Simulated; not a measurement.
# AlMg7Pb2, a composed functional: a self-consistent calculation at fixed positions

Program: an electronic-structure code (development build), plane waves with its own PAW datasets. The cell is a stack of two films. It was generated, and needn't be a real material.

## Input

Lengths are in Å, energies in eV and positions fractional. Keys for the starting density, mixing and convergence are left out.

```yaml
crystal:
  lattice:
    - [5.20594, -0.112127, -0.132008]
    - [-1.969865, -4.669934, -0.055207]
    - [-0.292751, 0.262245, 10.795084]
  atoms:
    - { symbol: Al, position: [0.4879, 0.030933, 0.088316] }
    - { symbol: Mg, position: [0.994567, 0.496872, 0.080716] }
    - { symbol: Mg, position: [0.021732, 0.058281, 0.233843] }
    - { symbol: Mg, position: [0.518554, 0.526568, 0.250714] }
    - { symbol: Pb, position: [0.471658, 0.549958, 0.523315] }
    - { symbol: Pb, position: [0.14694, 0.927626, 0.802723] }
    - { symbol: Mg, position: [0.165438, 0.869623, 0.597201] }
    - { symbol: Mg, position: [0.799178, 0.245069, 0.888922] }
    - { symbol: Mg, position: [0.831393, 0.181637, 0.451885] }
    - { symbol: Mg, position: [0.517618, 0.559716, 0.744734] }
kpoints:
  mp_grid: { grid: [4, 4, 2], shift: [0.0, 0.5, 0.0] }
magnetization:
  spin_polarized: false
scf:
  occupations: { method: fermi_dirac, width: 0.0379 }
  lower_state_search: "off"
hamiltonian:
  pseudopotentials: { kind: paw }
  xc: { exchange: r2scan, correlation: pbe }
basis:
  ecutwfc: 500
```

## Result

- Free energy: -37858.4638 eV per cell, -3785.8464 eV per atom (its zero depends on the PAW datasets)
- Energy extrapolated to zero smearing: -37858.4567 eV per cell
- Valence electrons: 101
- k-points at the start of the run: 16
- Spin: not polarised

Electrons near each atom are the smooth valence density's integral over a sphere (radii in Å: Al 1.40, Mg 1.40, Pb 1.40). The spheres may overlap, only waves up to 11 Å⁻¹ are summed, and the values aren't ionic charges.

| Atom | Electrons |
|---|---|
| Al 1 | 1.83 |
| Mg 2 | 8.94 |
| Mg 3 | 8.91 |
| Mg 4 | 8.83 |
| Pb 5 | 12.26 |
| Pb 6 | 12.25 |
| Mg 7 | 9.20 |
| Mg 8 | 8.93 |
| Mg 9 | 8.74 |
| Mg 10 | 9.00 |

Long-wave Fourier components of the smooth valence density, as its integral over the cell times exp(-iG·r), in electrons:

| h k l | d, Å | Re | Im |
|---|---|---|---|
| 0 0 1 | 10.776 | -7.17 | 7.59 |
| 0 0 2 | 5.388 | -6.92 | -2.34 |
| 1 0 0 | 4.832 | 5.26 | -1.47 |
| 0 1 0 | 4.707 | -6.19 | -0.92 |
| 1 0 -1 | 4.522 | 5.63 | 8.28 |
| 0 1 -1 | 4.388 | 10.1 | -12.3 |
| 1 0 1 | 4.304 | 21.8 | -0.01 |
| 1 -1 0 | 4.248 | 10.6 | 0.30 |
| 0 1 1 | 4.244 | -9.78 | -0.81 |
| 1 -1 -1 | 3.975 | -27.4 | -0.49 |
| 1 -1 1 | 3.929 | -1.83 | -10.9 |
| 1 0 -2 | 3.721 | 16.5 | 8.07 |
| 0 1 -2 | 3.628 | -20.6 | -16.4 |
| 0 0 3 | 3.592 | -23.0 | 5.72 |

This state isn't known to be the ground state.
